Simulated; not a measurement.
# Cu2Ce2Te6Dy2, a composed functional: a self-consistent calculation at fixed positions

Program: an electronic-structure code (development build), plane waves with its own PAW datasets. The cell is disordered. It was generated, and needn't be a real material.

## Input

Lengths are in Å, energies in eV and positions fractional. Keys for the starting density, mixing and convergence are left out.

```yaml
crystal:
  lattice:
    - [6.954904, 0.872278, -0.706857]
    - [-0.77292, 7.494179, 1.255914]
    - [1.007891, -0.792258, 7.431056]
  atoms:
    - { symbol: Cu, position: [0.793728, 0.719303, 0.383017] }
    - { symbol: Cu, position: [0.457325, 0.326471, 0.152711] }
    - { symbol: Ce, position: [0.315673, 0.045553, 0.854819] }
    - { symbol: Ce, position: [0.319736, 0.949162, 0.360335] }
    - { symbol: Te, position: [0.162548, 0.598064, 0.146765] }
    - { symbol: Te, position: [0.883784, 0.943655, 0.067692] }
    - { symbol: Te, position: [0.6618, 0.738048, 0.817431] }
    - { symbol: Te, position: [0.879899, 0.350881, 0.317506] }
    - { symbol: Dy, position: [0.78985, 0.320127, 0.849806] }
    - { symbol: Dy, position: [0.429886, 0.491168, 0.54095] }
    - { symbol: Te, position: [0.918086, 0.989529, 0.613937] }
    - { symbol: Te, position: [0.073472, 0.657443, 0.7664] }
kpoints:
  mp_grid: { grid: [3, 3, 3], shift: [0.5, 0.5, 0.0] }
magnetization:
  spin_polarized: false
scf:
  occupations: { method: fermi_dirac }
  lower_state_search: "off"
hamiltonian:
  pseudopotentials: { kind: paw }
  xc: { exchange: rpw86, correlation: none }
basis:
  ecutwfc: 420
```

## Result

- Free energy: -89181.5649 eV per cell, -7431.7971 eV per atom (its zero depends on the PAW datasets)
- Energy extrapolated to zero smearing: -89180.7685 eV per cell
- Valence electrons: 198
- k-points at the start of the run: 14
- Spin: not polarised

Electrons near each atom are the smooth valence density's integral over a sphere (radii in Å: Cu 1.40, Ce 1.40, Te 1.40, Dy 1.40). The spheres may overlap, only waves up to 11 Å⁻¹ are summed, and the values aren't ionic charges.

| Atom | Electrons |
|---|---|
| Cu 1 | 18.18 |
| Cu 2 | 18.20 |
| Ce 3 | 9.22 |
| Ce 4 | 9.21 |
| Te 5 | 14.07 |
| Te 6 | 14.11 |
| Te 7 | 14.14 |
| Te 8 | 14.00 |
| Dy 9 | 17.79 |
| Dy 10 | 17.78 |
| Te 11 | 14.14 |
| Te 12 | 14.16 |

Long-wave Fourier components of the smooth valence density, as its integral over the cell times exp(-iG·r), in electrons:

| h k l | d, Å | Re | Im |
|---|---|---|---|
| 0 1 0 | 7.630 | -20.1 | 13.8 |
| 0 0 1 | 7.532 | 2.32 | -1.11 |
| 1 0 0 | 7.043 | 13.9 | 24.5 |
| 0 1 1 | 5.486 | -3.52 | -3.32 |
| 0 1 -1 | 5.243 | 16.6 | -23.5 |
| 1 0 1 | 5.196 | -6.30 | 2.79 |
| 1 1 0 | 5.186 | 15.0 | 25.1 |
| 1 -1 0 | 5.165 | 18.9 | -14.0 |
| 1 0 -1 | 5.094 | 11.9 | -6.61 |
| 1 1 1 | 4.365 | 11.6 | 22.3 |
| 1 -1 -1 | 4.292 | -13.7 | -2.79 |
| 1 -1 1 | 4.228 | -28.2 | -9.38 |
| 1 1 -1 | 4.184 | -13.1 | 1.40 |
| 0 2 0 | 3.815 | -3.92 | 17.0 |

This state isn't known to be the ground state.
